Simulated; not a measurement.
# Sb2RuSc6, PBEsol: a self-consistent calculation at fixed positions

Program: an electronic-structure code (development build), plane waves with its own PAW datasets. The cell is a known structure type with other elements put in, then strained and with its atoms displaced. It was generated, and needn't be a real material.

## Input

Lengths are in Å, energies in eV and positions fractional. Keys for the starting density, mixing and convergence are left out.

```yaml
crystal:
  lattice:
    - [7.494298, -0.001575, 0.016597]
    - [-3.748513, 6.33754, 0.14835]
    - [0.008409, 0.091639, 3.677415]
  atoms:
    - { symbol: Sb, position: [0.342444, 0.685592, 0.018705] }
    - { symbol: Sb, position: [0.645401, 0.34966, 0.008829] }
    - { symbol: Ru, position: [0.004288, 0.999547, 0.513281] }
    - { symbol: Sc, position: [0.605504, 0.980575, 0.518763] }
    - { symbol: Sc, position: [0.376331, 0.386244, 0.522745] }
    - { symbol: Sc, position: [0.990769, 0.596296, 0.47088] }
    - { symbol: Sc, position: [0.266942, 0.029958, 0.003332] }
    - { symbol: Sc, position: [0.746229, 0.755067, 0.98842] }
    - { symbol: Sc, position: [0.988246, 0.232068, 0.994867] }
kpoints:
  mp_grid: { grid: [3, 3, 5], shift: [0.0, 0.0, 0.5] }
magnetization:
  spin_polarized: false
scf:
  occupations: { method: methfessel_paxton, width: 0.0207 }
  lower_state_search: "off"
hamiltonian:
  pseudopotentials: { kind: paw }
  xc: pbesol
basis:
  ecutwfc: 420
```

## Result

- Free energy: -31305.6236 eV per cell, -3478.4026 eV per atom (its zero depends on the PAW datasets)
- Energy extrapolated to zero smearing: -31305.6236 eV per cell
- Valence electrons: 112
- k-points at the start of the run: 23
- Spin: not polarised

Electrons near each atom are the smooth valence density's integral over a sphere (radii in Å: Sb 1.40, Ru 1.40, Sc 1.40). The spheres may overlap, only waves up to 11 Å⁻¹ are summed, and the values aren't ionic charges.

| Atom | Electrons |
|---|---|
| Sb 1 | 13.49 |
| Sb 2 | 13.51 |
| Ru 3 | 15.46 |
| Sc 4 | 9.72 |
| Sc 5 | 9.76 |
| Sc 6 | 9.59 |
| Sc 7 | 9.91 |
| Sc 8 | 9.93 |
| Sc 9 | 9.84 |

Long-wave Fourier components of the smooth valence density, as its integral over the cell times exp(-iG·r), in electrons:

| h k l | d, Å | Re | Im |
|---|---|---|---|
| 1 -1 0 | 6.451 | 9.31 | -0.04 |
| 1 0 0 | 6.448 | 2.51 | -0.47 |
| 0 1 0 | 6.331 | 6.61 | 0.08 |
| 2 -1 0 | 3.747 | 13.7 | 0.47 |
| 1 -2 0 | 3.678 | 18.4 | 8.94 |
| 1 1 0 | 3.677 | 11.7 | -1.13 |
| 0 0 1 | 3.674 | 9.46 | 0.38 |
| 0 1 1 | 3.248 | -6.61 | 2.13 |
| 1 0 1 | 3.233 | -12.9 | 0.09 |
| 2 -2 0 | 3.225 | 0.24 | -3.39 |
| 2 0 0 | 3.224 | 5.84 | 2.05 |
| 1 -1 -1 | 3.222 | -6.06 | -5.12 |
| 0 2 0 | 3.165 | 3.52 | 0.63 |
| 1 -1 1 | 3.164 | -8.52 | 1.85 |

This state isn't known to be the ground state.
